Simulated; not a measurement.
# Bi2O9SrTa2, PBE: a self-consistent calculation at fixed positions

Program: an electronic-structure code (development build), plane waves with its own PAW datasets. The cell is strained, with displaced atoms. It was generated, and needn't be a real material.

## Input

Lengths are in Å, energies in eV and positions fractional. Keys for the starting density, mixing and convergence are left out.

```yaml
crystal:
  lattice:
    - [-1.93828999, 1.95505519, 12.39073635]
    - [2.05273978, -1.95364671, 12.40839259]
    - [1.94504447, 1.96040119, -12.39051635]
  atoms:
    - { symbol: Bi, position: [0.20654973, 0.19039975, 0.99199348] }
    - { symbol: Bi, position: [0.8216, 0.82452892, 0.04321872] }
    - { symbol: O, position: [0.48905275, 0.51852434, 0.00163822] }
    - { symbol: O, position: [0.37789376, 0.32667486, 0.99964661] }
    - { symbol: O, position: [0.68062274, 0.64560233, 0.01453829] }
    - { symbol: Sr, position: [0.00699308, 0.98284634, 0.99364755] }
    - { symbol: O, position: [0.75599254, 0.22542671, 0.48226318] }
    - { symbol: O, position: [0.2405792, 0.75628084, 0.49102588] }
    - { symbol: O, position: [0.57631181, 0.07991104, 0.50780997] }
    - { symbol: O, position: [0.08376356, 0.55502581, 0.48933589] }
    - { symbol: O, position: [0.42558651, 0.90242963, 0.48041093] }
    - { symbol: O, position: [0.9317156, 0.42722207, 0.51254775] }
    - { symbol: Ta, position: [0.43909722, 0.39793567, 0.01072052] }
    - { symbol: Ta, position: [0.58402926, 0.59400285, 0.00420839] }
kpoints:
  mp_grid: { grid: [5, 5, 6], shift: [0.0, 0.5, 0.5] }
magnetization:
  spin_polarized: false
scf:
  occupations: { method: fermi_dirac, width: 0.0116 }
  lower_state_search: "off"
hamiltonian:
  pseudopotentials: { kind: paw }
  xc: pbe
basis:
  ecutwfc: 420
```

## Result

- Free energy: -53314.4034 eV per cell, -3808.1717 eV per atom (its zero depends on the PAW datasets)
- Energy extrapolated to zero smearing: -53314.4031 eV per cell
- Valence electrons: 120
- k-points at the start of the run: 75
- Spin: not polarised

Electrons near each atom are the smooth valence density's integral over a sphere (radii in Å: Bi 1.40, O 0.95, Sr 1.40, Ta 1.40). The spheres may overlap, only waves up to 11 Å⁻¹ are summed, and the values aren't ionic charges.

| Atom | Electrons |
|---|---|
| Bi 1 | 12.54 |
| Bi 2 | 12.58 |
| O 3 | 5.72 |
| O 4 | 6.23 |
| O 5 | 5.84 |
| Sr 6 | 8.06 |
| O 7 | 5.66 |
| O 8 | 5.66 |
| O 9 | 5.76 |
| O 10 | 5.80 |
| O 11 | 5.78 |
| O 12 | 5.82 |
| Ta 13 | 13.38 |
| Ta 14 | 12.38 |

Long-wave Fourier components of the smooth valence density, as the integral over the cell of the density times exp(-iG·r), in electrons:

| h k l | d, Å | Re | Im |
|---|---|---|---|
| 1 1 -1 | 12.399 | 1.83 | 1.11 |
| 2 2 -2 | 6.200 | 4.53 | 0.02 |
| 3 3 -3 | 4.133 | -21.3 | -2.22 |
| 0 1 0 | 3.952 | -9.95 | 0.10 |
| 1 0 -1 | 3.941 | -16.2 | 0.46 |
| 1 0 0 | 3.868 | -12.4 | 0.57 |
| 0 1 -1 | 3.868 | -13.9 | -0.04 |
| 1 2 -1 | 3.612 | -6.07 | 2.85 |
| 2 1 -2 | 3.586 | -1.43 | -2.46 |
| 2 1 -1 | 3.539 | -5.95 | -0.90 |
| 1 2 -2 | 3.538 | -0.74 | 1.61 |
| 2 3 -2 | 3.126 | 28.4 | 0.36 |
| 4 4 -4 | 3.100 | -11.3 | -0.78 |
| 3 2 -3 | 3.099 | 28.7 | -0.98 |

This state isn't known to be the ground state.
